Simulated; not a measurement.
# Cd4Pb2Pr2, r2SCAN +U: a self-consistent calculation at fixed positions

Program: an electronic-structure code (development build), plane waves with its own PAW datasets. The cell is a known structure type with other elements put in, then strained and with its atoms displaced. It was generated, and needn't be a real material.

## Input

Lengths are in Å, energies in eV and positions fractional. Keys for the starting density, mixing and convergence are left out.

```yaml
crystal:
  lattice:
    - [3.750259, 5.52986, -0.009018]
    - [3.749674, -5.529471, 0.115727]
    - [-0.067225, 0.052325, -4.722639]
  atoms:
    - { symbol: Cd, position: [0.61259, 0.823305, 0.767211] }
    - { symbol: Cd, position: [0.363489, 0.174754, 0.259843] }
    - { symbol: Cd, position: [0.804549, 0.62256, 0.273101] }
    - { symbol: Cd, position: [0.189707, 0.371179, 0.713955] }
    - { symbol: Pb, position: [0.689176, 0.314909, 0.710388] }
    - { symbol: Pb, position: [0.321221, 0.699399, 0.211617] }
    - { symbol: Pr, position: [0.126329, 0.875059, 0.748807] }
    - { symbol: Pr, position: [0.872975, 0.134587, 0.234082] }
kpoints:
  mp_grid: { grid: [3, 3, 4], shift: [0.0, 0.5, 0.0] }
magnetization:
  spin_polarized: false
scf:
  occupations: { method: fermi_dirac, width: 0.0135 }
hamiltonian:
  pseudopotentials: { kind: paw }
  xc: r2scan
  hubbard:
    projectors: all-electron-ortho-atomic
    sites: [{ species: Pr, l: f, u_eff: 5.52 }]
basis:
  ecutwfc: 500
```

## Result

- Free energy: -70808.6140 eV per cell, -8851.0767 eV per atom (its zero depends on the PAW datasets)
- Energy extrapolated to zero smearing: -70808.6134 eV per cell
- Valence electrons: 134
- k-points at the start of the run: 19
- Spin: not polarised

Electrons near each atom are the smooth valence density's integral over a sphere (radii in Å: Cd 1.40, Pb 1.40, Pr 1.40). The spheres may overlap, only waves up to 11 Å⁻¹ are summed, and the values aren't ionic charges.

| Atom | Electrons |
|---|---|
| Cd 1 | 18.85 |
| Cd 2 | 18.85 |
| Cd 3 | 18.82 |
| Cd 4 | 18.83 |
| Pb 5 | 12.21 |
| Pb 6 | 12.21 |
| Pr 7 | 10.45 |
| Pr 8 | 10.46 |

Eigenvalues of the Hubbard occupation matrices (for one spin):

- Pr 7 4f: 0.01 0.01 0.01 0.01 0.01 0.01 0.99
- Pr 8 4f: 0.01 0.01 0.01 0.01 0.01 0.01 0.99

Long-wave Fourier components of the smooth valence density, as its integral over the cell times exp(-iG·r), in electrons:

| h k l | d, Å | Re | Im |
|---|---|---|---|
| 1 0 0 | 6.207 | -7.78 | -1.33 |
| 0 1 0 | 6.204 | -3.34 | -0.45 |
| 1 -1 0 | 5.529 | 8.52 | 0.50 |
| 0 0 1 | 4.720 | -4.67 | -0.29 |
| 0 1 -1 | 3.824 | 4.67 | 6.95 |
| 1 0 -1 | 3.777 | -2.97 | -0.06 |
| 1 1 0 | 3.749 | -24.0 | -5.25 |
| 1 0 1 | 3.737 | -1.66 | -1.20 |
| 0 1 1 | 3.693 | 5.22 | 6.79 |
| 1 -1 1 | 3.630 | -31.6 | 3.70 |
| 1 -1 -1 | 3.551 | 27.0 | 6.45 |
| 2 -1 0 | 3.308 | 9.41 | -3.84 |
| 1 -2 0 | 3.307 | 6.98 | 2.63 |
| 2 0 0 | 3.104 | -31.4 | -0.05 |

This state isn't known to be the ground state.
